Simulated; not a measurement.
# Ge4Fe2, a composed functional: a self-consistent calculation at fixed positions

Program: an electronic-structure code (development build), plane waves with its own PAW datasets. The cell is a known structure type with other elements put in, then strained and with its atoms displaced. It was generated, and needn't be a real material.

## Input

Lengths are in Å, energies in eV and positions fractional. Keys for the starting density, mixing and convergence are left out.

```yaml
crystal:
  lattice:
    - [0.000675, 0.023821, 4.756705]
    - [2.925209, -2.928728, 2.364141]
    - [2.946037, 2.950231, -2.363312]
  atoms:
    - { symbol: Ge, position: [0.783336, 0.479084, 0.845862] }
    - { symbol: Ge, position: [0.238471, 0.134019, 0.501676] }
    - { symbol: Ge, position: [0.303856, 0.525001, 0.170575] }
    - { symbol: Ge, position: [0.869877, 0.748401, 0.469953] }
    - { symbol: Fe, position: [0.251665, 0.06835, 0.004675] }
    - { symbol: Fe, position: [0.74978, 0.017775, 0.030559] }
kpoints:
  mp_grid: { grid: [3, 3, 3], shift: [0, 0, 0] }
magnetization:
  spin_polarized: false
scf:
  occupations: { method: gaussian, width: 0.1149 }
hamiltonian:
  pseudopotentials: { kind: paw }
  xc:
    exchange: pbe
    correlation: pbe
    exx: [{ coeff: 0.235, omega: 1.074 }, { coeff: 0.035 }]
basis:
  ecutwfc: 420
```

## Result

The hybrid ran on the mesh above. Its free energy and density were then corrected to a 5×4×4 mesh, by adding the change that a PBE run showed between the two meshes.

- Free energy: -26136.4257 eV per cell, -4356.0709 eV per atom (its zero depends on the PAW datasets)
- Valence electrons: 88
- k-points at the start of the run: 14
- Spin: not polarised

Electrons near each atom are the smooth valence density's integral over a sphere (radii in Å: Ge 1.40, Fe 1.40). The spheres may overlap, only waves up to 11 Å⁻¹ are summed, and the values aren't ionic charges.

| Atom | Electrons |
|---|---|
| Ge 1 | 13.57 |
| Ge 2 | 13.26 |
| Ge 3 | 13.40 |
| Ge 4 | 13.09 |
| Fe 5 | 16.80 |
| Fe 6 | 16.38 |

Long-wave Fourier components of the smooth valence density, as its integral over the cell times exp(-iG·r), in electrons:

| h k l | d, Å | Re | Im |
|---|---|---|---|
| 0 0 1 | 4.178 | 15.9 | -5.55 |
| 0 1 0 | 4.147 | 10.5 | -3.98 |
| 1 0 0 | 3.722 | 6.70 | -2.53 |
| 1 1 0 | 3.696 | -15.2 | -0.57 |
| 1 0 -1 | 3.695 | 5.36 | 0.25 |
| 1 1 -1 | 3.686 | -7.55 | 3.80 |
| 0 1 -1 | 2.951 | 1.51 | -6.37 |
| 0 1 1 | 2.936 | 9.18 | -10.2 |
| 2 1 -1 | 2.378 | 6.57 | -9.01 |
| 1 0 1 | 2.320 | -17.1 | 5.67 |
| 1 1 1 | 2.310 | 25.6 | -2.99 |
| 1 -1 0 | 2.310 | 14.0 | -9.43 |
| 1 1 -2 | 2.303 | -30.8 | 4.54 |
| 1 0 -2 | 2.301 | 19.8 | -7.89 |

This state isn't known to be the ground state.
